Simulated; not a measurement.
# Pd3S8P2, BLYP: a self-consistent calculation at fixed positions

Program: an electronic-structure code (development build), plane waves with its own PAW datasets. The cell matches entry 1527147 of the Crystallography Open Database, at 1.038 times its volume per atom.

## Input

Lengths are in Å, energies in eV and positions fractional. Keys for the starting density, mixing and convergence are left out.

```yaml
crystal:
  lattice:
    - [6.92171061, 0.0, 0.0]
    - [-3.4608553, 5.99437757, 0.0]
    - [0.0, 0.0, 7.32976347]
  atoms:
    - { symbol: Pd, position: [0.5, 0.0, 0.0] }
    - { symbol: Pd, position: [0.0, 0.5, 0.0] }
    - { symbol: Pd, position: [0.5, 0.5, 0.0] }
    - { symbol: S, position: [0.174, 0.826, 0.177] }
    - { symbol: S, position: [0.174, 0.348, 0.177] }
    - { symbol: S, position: [0.652, 0.826, 0.177] }
    - { symbol: S, position: [0.826, 0.174, 0.823] }
    - { symbol: S, position: [0.348, 0.174, 0.823] }
    - { symbol: S, position: [0.826, 0.652, 0.823] }
    - { symbol: P, position: [0.3333, 0.6667, 0.3] }
    - { symbol: P, position: [0.6667, 0.3333, 0.7] }
    - { symbol: S, position: [0.3333, 0.6667, 0.58] }
    - { symbol: S, position: [0.6667, 0.3333, 0.42] }
kpoints:
  mp_grid: { grid: [3, 3, 3], shift: [0.0, 0.0, 0.5] }
magnetization:
  spin_polarized: false
scf:
  occupations: { method: cold, width: 0.0256 }
  lower_state_search: "off"
hamiltonian:
  pseudopotentials: { kind: paw }
  xc: blyp
basis:
  ecutwfc: 420
```

## Result

- Free energy: -29737.9936 eV per cell, -2287.5380 eV per atom (its zero depends on the PAW datasets)
- Energy extrapolated to zero smearing: -29737.9936 eV per cell
- Valence electrons: 112
- k-points at the start of the run: 10
- Spin: not polarised

Electrons near each atom are the smooth valence density's integral over a sphere (radii in Å: Pd 1.40, S 1.32, P 1.39). The spheres may overlap, only waves up to 11 Å⁻¹ are summed, and the values aren't ionic charges.

| Atom | Electrons |
|---|---|
| Pd 1 | 17.51 |
| Pd 2 | 17.51 |
| Pd 3 | 17.51 |
| S 4 | 5.49 |
| S 5 | 5.50 |
| S 6 | 5.50 |
| S 7 | 5.49 |
| S 8 | 5.50 |
| S 9 | 5.50 |
| P 10 | 5.35 |
| P 11 | 5.35 |
| S 12 | 5.31 |
| S 13 | 5.31 |

Long-wave Fourier components of the smooth valence density, as its integral over the cell times exp(-iG·r), in electrons:

| h k l | d, Å | Re | Im |
|---|---|---|---|
| 0 0 1 | 7.330 | 51.5 | 0.00 |
| 1 0 0 | 5.994 | -21.3 | 0.00 |
| 0 1 0 | 5.994 | -21.3 | 0.00 |
| 1 -1 0 | 5.994 | -21.3 | 0.00 |
| 1 0 1 | 4.640 | -17.6 | 0.00 |
| 1 0 -1 | 4.640 | -0.25 | 0.00 |
| 0 1 1 | 4.640 | -0.25 | 0.00 |
| 0 1 -1 | 4.640 | -17.6 | 0.00 |
| 1 -1 1 | 4.640 | -0.25 | 0.00 |
| 1 -1 -1 | 4.640 | -17.6 | 0.00 |
| 0 0 2 | 3.665 | 27.7 | 0.00 |
| 1 1 0 | 3.461 | -8.39 | 0.00 |
| 2 -1 0 | 3.461 | -8.39 | 0.00 |
| 1 -2 0 | 3.461 | -8.39 | 0.00 |

This state isn't known to be the ground state.
